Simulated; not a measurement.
# Er2, a composed functional: a self-consistent calculation at fixed positions

Program: an electronic-structure code (development build), plane waves with its own PAW datasets. The cell is a known structure type with other elements put in, at an estimated volume. It was generated, and needn't be a real material.

## Input

Lengths are in Å, energies in eV and positions fractional. Keys for the starting density, mixing and convergence are left out.

```yaml
crystal:
  lattice:
    - [1.775203, 3.074737, 0.0]
    - [-1.775203, 3.074737, 0.0]
    - [0.0, 0.0, 5.639731]
  atoms:
    - { symbol: Er, position: [0.33333, 0.33334, 0.25] }
    - { symbol: Er, position: [0.66666, 0.66667, 0.75] }
kpoints:
  mp_grid: { grid: [4, 4, 2], shift: [0, 0, 0] }
magnetization:
  spin_polarized: false
scf:
  occupations: { method: fermi_dirac, width: 0.0267 }
hamiltonian:
  pseudopotentials: { kind: paw }
  xc:
    exchange: pbe
    correlation: pbe
    exx: [{ coeff: 0.344, omega: 0.539 }, { coeff: 0.087 }]
basis:
  ecutwfc: 420
```

## Result

The hybrid ran on the mesh above. Its free energy and density were then corrected to a 6×6×3 mesh, by adding the change that a PBE run showed between the two meshes.

- Free energy: -24166.0043 eV per cell, -12083.0021 eV per atom (its zero depends on the PAW datasets)
- Valence electrons: 44
- Spin: not polarised

Electrons near each atom are the smooth valence density's integral over a sphere (radii in Å: Er 1.40). The spheres may overlap, only waves up to 11 Å⁻¹ are summed, and the values aren't ionic charges.

| Atom | Electrons |
|---|---|
| Er 1 | 20.12 |
| Er 2 | 20.12 |

Long-wave Fourier components of the smooth valence density, as its integral over the cell times exp(-iG·r), in electrons:

| h k l | d, Å | Re | Im |
|---|---|---|---|
| 1 1 0 | 3.075 | -14.8 | -0.01 |
| 0 1 0 | 3.075 | -14.8 | -0.01 |
| 1 0 0 | 3.075 | -14.8 | 0.00 |
| 0 0 2 | 2.820 | -28.1 | 0.00 |
| 1 1 1 | 2.700 | 23.6 | 0.00 |
| 1 1 -1 | 2.700 | -23.6 | 0.00 |
| 0 1 1 | 2.700 | -23.6 | 0.00 |
| 0 1 -1 | 2.700 | 23.6 | 0.00 |
| 1 0 1 | 2.700 | -23.7 | 0.00 |
| 1 0 -1 | 2.700 | 23.7 | 0.00 |
| 0 1 2 | 2.078 | 10.9 | 0.00 |
| 0 1 -2 | 2.078 | 10.9 | 0.00 |
| 1 0 2 | 2.078 | 10.9 | 0.00 |
| 1 0 -2 | 2.078 | 10.9 | 0.00 |

A later search on this cell and these settings reached a lower state, so the state above isn't the ground state.
